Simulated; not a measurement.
# SeRh2Ge2, a composed functional: a self-consistent calculation at fixed positions

Program: an electronic-structure code (development build), plane waves with its own PAW datasets. The cell is a known structure type with other elements put in, at an estimated volume. It was generated, and needn't be a real material.

## Input

Lengths are in Å, energies in eV and positions fractional. Keys for the starting density, mixing and convergence are left out.

```yaml
crystal:
  lattice:
    - [0.0, 4.03947145, 0.0]
    - [4.03947145, 0.0, 0.0]
    - [2.01973573, 2.01973573, -5.03985646]
  atoms:
    - { symbol: Se, position: [0.0, 0.0, 0.0] }
    - { symbol: Rh, position: [0.75, 0.25, 0.5] }
    - { symbol: Rh, position: [0.25, 0.75, 0.5] }
    - { symbol: Ge, position: [0.3755, 0.3755, 0.249] }
    - { symbol: Ge, position: [0.6245, 0.6245, 0.751] }
kpoints:
  mp_grid: { grid: [5, 5, 4], shift: [0.5, 0.5, 0.0] }
magnetization:
  spin_polarized: false
scf:
  occupations: { method: fermi_dirac }
  lower_state_search: "off"
hamiltonian:
  pseudopotentials: { kind: paw }
  xc: { exchange: { pbe: 0.54, rpw86: 0.46 }, correlation: lyp }
basis:
  ecutwfc: 420
```

## Result

- Free energy: -26943.0584 eV per cell, -5388.6117 eV per atom (its zero depends on the PAW datasets)
- Energy extrapolated to zero smearing: -26943.0152 eV per cell
- Valence electrons: 78
- k-points at the start of the run: 33
- Spin: not polarised

Electrons near each atom are the smooth valence density's integral over a sphere (radii in Å: Se 1.40, Rh 1.40, Ge 1.40). The spheres may overlap, only waves up to 11 Å⁻¹ are summed, and the values aren't ionic charges.

| Atom | Electrons |
|---|---|
| Se 1 | 14.83 |
| Rh 2 | 16.56 |
| Rh 3 | 16.56 |
| Ge 4 | 13.47 |
| Ge 5 | 13.47 |

Long-wave Fourier components of the smooth valence density, as its integral over the cell times exp(-iG·r), in electrons:

| h k l | d, Å | Re | Im |
|---|---|---|---|
| 0 0 1 | 5.040 | -14.6 | 0.00 |
| 0 1 1 | 3.750 | -3.05 | 0.00 |
| 1 0 1 | 3.750 | -3.05 | 0.00 |
| 0 1 0 | 3.750 | -3.05 | 0.00 |
| 1 0 0 | 3.750 | -3.05 | 0.00 |
| 1 1 1 | 2.856 | 8.67 | 0.00 |
| 1 -1 0 | 2.856 | 8.67 | 0.00 |
| 0 1 2 | 2.583 | 22.2 | 0.00 |
| 0 1 -1 | 2.583 | 22.2 | 0.00 |
| 1 0 2 | 2.583 | 22.2 | 0.00 |
| 1 0 -1 | 2.583 | 22.2 | 0.00 |
| 0 0 2 | 2.520 | 10.6 | 0.00 |
| 1 1 0 | 2.485 | 27.5 | 0.00 |
| 1 1 2 | 2.485 | 27.5 | 0.00 |

This state isn't known to be the ground state.
